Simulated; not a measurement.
# B4Au4, r2SCAN: a self-consistent calculation at fixed positions

Program: an electronic-structure code (development build), plane waves with its own PAW datasets. The cell is a known structure type with other elements put in, then strained and with its atoms displaced. It was generated, and needn't be a real material.

## Input

Lengths are in Å, energies in eV and positions fractional. Keys for the starting density, mixing and convergence are left out.

```yaml
crystal:
  lattice:
    - [5.259779, 0.011266, 0.01812]
    - [0.006801, 3.129545, -0.018758]
    - [0.01985, -0.03404, 5.692036]
  atoms:
    - { symbol: B, position: [0.155648, 0.237736, 0.566653] }
    - { symbol: B, position: [0.318512, 0.714118, 0.098391] }
    - { symbol: B, position: [0.679763, 0.166599, 0.938831] }
    - { symbol: B, position: [0.773687, 0.748124, 0.429725] }
    - { symbol: Au, position: [0.0216, 0.269518, 0.153797] }
    - { symbol: Au, position: [0.467893, 0.700044, 0.700571] }
    - { symbol: Au, position: [0.484849, 0.206887, 0.298413] }
    - { symbol: Au, position: [0.975006, 0.785032, 0.793934] }
kpoints:
  mp_grid: { grid: [4, 6, 3], shift: [0.5, 0.0, 0.0] }
magnetization:
  spin_polarized: false
scf:
  occupations: { method: fermi_dirac }
  lower_state_search: "off"
hamiltonian:
  pseudopotentials: { kind: paw }
  xc: r2scan
basis:
  ecutwfc: 500
```

## Result

- Free energy: -53271.7047 eV per cell, -6658.9631 eV per atom (its zero depends on the PAW datasets)
- Energy extrapolated to zero smearing: -53271.6794 eV per cell
- Valence electrons: 88
- k-points at the start of the run: 36
- Spin: not polarised

Electrons near each atom are the smooth valence density's integral over a sphere (radii in Å: B 1.15, Au 1.40). The spheres may overlap, only waves up to 11 Å⁻¹ are summed, and the values aren't ionic charges.

| Atom | Electrons |
|---|---|
| B 1 | 2.74 |
| B 2 | 2.99 |
| B 3 | 2.84 |
| B 4 | 2.65 |
| Au 5 | 18.40 |
| Au 6 | 18.29 |
| Au 7 | 18.50 |
| Au 8 | 18.47 |

Long-wave Fourier components of the smooth valence density, as its integral over the cell times exp(-iG·r), in electrons:

| h k l | d, Å | Re | Im |
|---|---|---|---|
| 0 0 1 | 5.692 | 3.70 | 1.74 |
| 1 0 0 | 5.260 | -0.24 | -4.03 |
| 1 0 1 | 3.876 | 15.0 | 3.22 |
| 1 0 -1 | 3.849 | 19.9 | -1.84 |
| 0 1 0 | 3.129 | 1.14 | -0.18 |
| 0 0 2 | 2.846 | -28.8 | -5.01 |
| 0 1 -1 | 2.756 | 36.9 | -1.14 |
| 0 1 1 | 2.728 | -35.9 | -5.34 |
| 1 1 0 | 2.695 | -0.82 | 1.13 |
| 1 -1 0 | 2.684 | 3.39 | 1.97 |
| 2 0 0 | 2.630 | 36.5 | 5.72 |
| 1 0 2 | 2.510 | -1.09 | -2.25 |
| 1 0 -2 | 2.496 | 9.28 | 6.00 |
| 1 1 -1 | 2.442 | 1.32 | -11.8 |

This state isn't known to be the ground state.
